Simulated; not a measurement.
# SrPt3Al2, HSE06: a self-consistent calculation at fixed positions

Program: an electronic-structure code (development build), plane waves with its own PAW datasets. The cell is strained, with displaced atoms. It was generated, and needn't be a real material.

## Input

Lengths are in Å, energies in eV and positions fractional. Keys for the starting density, mixing and convergence are left out.

```yaml
crystal:
  lattice:
    - [5.490105, -0.025124, -0.001841]
    - [-2.766811, 4.858732, -0.099198]
    - [-0.001266, -0.079493, 3.806229]
  atoms:
    - { symbol: Sr, position: [0.002795, 0.056682, 0.976979] }
    - { symbol: Pt, position: [0.483834, 0.970691, 0.475886] }
    - { symbol: Pt, position: [0.509307, 0.528733, 0.473725] }
    - { symbol: Pt, position: [0.995276, 0.492417, 0.473137] }
    - { symbol: Al, position: [0.677143, 0.310143, 0.915706] }
    - { symbol: Al, position: [0.336078, 0.683517, 0.964526] }
kpoints:
  mp_grid: { grid: [2, 2, 3], shift: [0, 0, 0] }
magnetization:
  spin_polarized: false
scf:
  occupations: { method: fermi_dirac }
hamiltonian:
  pseudopotentials: { kind: paw }
  xc: hse06
basis:
  ecutwfc: 420
```

## Result

The hybrid ran on the mesh above. Its free energy and density were then corrected to a 4×4×5 mesh, by adding the change that a PBE run showed between the two meshes.

- Free energy: -42203.0486 eV per cell, -7033.8414 eV per atom (its zero depends on the PAW datasets)
- Valence electrons: 70
- k-points at the start of the run: 8
- Spin: not polarised

Electrons near each atom are the smooth valence density's integral over a sphere (radii in Å: Sr 1.40, Pt 1.40, Al 1.40). The spheres may overlap, only waves up to 11 Å⁻¹ are summed, and the values aren't ionic charges.

| Atom | Electrons |
|---|---|
| Sr 1 | 8.15 |
| Pt 2 | 17.46 |
| Pt 3 | 17.30 |
| Pt 4 | 17.38 |
| Al 5 | 2.84 |
| Al 6 | 3.01 |

Long-wave Fourier components of the smooth valence density, as its integral over the cell times exp(-iG·r), in electrons:

| h k l | d, Å | Re | Im |
|---|---|---|---|
| 0 1 0 | 4.843 | -9.36 | 2.14 |
| 1 -1 0 | 4.795 | -10.1 | 5.75 |
| 1 0 0 | 4.758 | -9.05 | -0.24 |
| 0 0 1 | 3.804 | -30.8 | -4.59 |
| 0 1 -1 | 3.054 | 13.9 | -7.44 |
| 1 -1 1 | 3.009 | 14.8 | 1.24 |
| 1 0 -1 | 3.002 | 15.0 | -2.03 |
| 1 -1 -1 | 2.952 | 14.0 | -2.79 |
| 1 0 1 | 2.941 | 14.4 | 2.04 |
| 0 1 1 | 2.933 | 15.2 | -2.40 |
| 1 -2 0 | 2.794 | -5.56 | 1.58 |
| 1 1 0 | 2.772 | -5.47 | -7.56 |
| 2 -1 0 | 2.745 | -5.52 | 0.59 |
| 0 2 0 | 2.421 | 26.9 | -1.31 |

This state isn't known to be the ground state.
